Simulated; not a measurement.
# Se4HgIn2, PBE with spin-orbit coupling: a self-consistent calculation at fixed positions

Program: an electronic-structure code (development build), plane waves with its own PAW datasets. The cell is strained, with displaced atoms. It was generated, and needn't be a real material.

## Input

Lengths are in Å, energies in eV and positions fractional. Keys for the starting density, mixing and convergence are left out.

```yaml
crystal:
  lattice:
    - [0.002624, 5.979208, 0.00602]
    - [5.936241, 0.002624, -0.00695]
    - [2.976546, 2.984754, -6.04413]
  atoms:
    - { symbol: Se, position: [0.378, 0.376682, 0.735373] }
    - { symbol: Se, position: [0.651497, 0.134657, 0.245012] }
    - { symbol: Se, position: [0.912262, 0.833548, 0.736796] }
    - { symbol: Se, position: [0.060213, 0.587657, 0.325518] }
    - { symbol: Hg, position: [0.007621, 0.950695, 0.043109] }
    - { symbol: In, position: [0.724317, 0.183515, 0.556438] }
    - { symbol: In, position: [0.531975, 0.465936, 0.011295] }
kpoints:
  mp_grid: { grid: [4, 4, 3], shift: [0.0, 0.0, 0.0] }
magnetization:
  noncollinear: true
  spin_orbit: true
scf:
  occupations: { method: fermi_dirac }
hamiltonian:
  pseudopotentials: { kind: paw_fr }
  xc: pbe
basis:
  ecutwfc: 420
```

## Result

- Free energy: -46932.5684 eV per cell, -6704.6526 eV per atom (its zero depends on the PAW datasets)
- Energy extrapolated to zero smearing: -46932.5645 eV per cell
- Valence electrons: 110
- k-points at the start of the run: 26
- Spin: spinor wavefunctions, with every site's spin moment under 0.01 μB

Electrons near each atom are the smooth valence density's integral over a sphere (radii in Å: Se 1.40, Hg 1.40, In 1.40). The spheres may overlap, only waves up to 11 Å⁻¹ are summed, and the values aren't ionic charges.

| Atom | Electrons |
|---|---|
| Se 1 | 14.97 |
| Se 2 | 15.18 |
| Se 3 | 15.00 |
| Se 4 | 15.03 |
| Hg 5 | 18.62 |
| In 6 | 11.57 |
| In 7 | 11.47 |

Long-wave Fourier components of the smooth valence density, as the integral over the cell of the density times exp(-iG·r), in electrons:

| h k l | d, Å | Re | Im |
|---|---|---|---|
| 0 0 1 | 6.044 | 8.87 | -0.26 |
| 1 0 0 | 5.364 | 11.6 | 15.5 |
| 1 0 1 | 5.355 | 6.82 | -11.4 |
| 0 1 1 | 5.333 | 5.67 | 4.22 |
| 0 1 0 | 5.323 | 4.45 | -7.47 |
| 1 1 1 | 4.215 | 15.2 | -5.37 |
| 1 -1 0 | 4.211 | 12.6 | -14.0 |
| 1 -1 -1 | 3.460 | 28.0 | -46.3 |
| 1 1 2 | 3.457 | 28.6 | -52.3 |
| 1 1 0 | 3.457 | 24.3 | 52.9 |
| 1 -1 1 | 3.450 | 33.7 | 29.0 |
| 1 0 -1 | 3.344 | -3.59 | 0.84 |
| 1 0 2 | 3.338 | 10.4 | 6.12 |
| 0 1 2 | 3.337 | -2.19 | -16.1 |

This state isn't known to be the ground state.
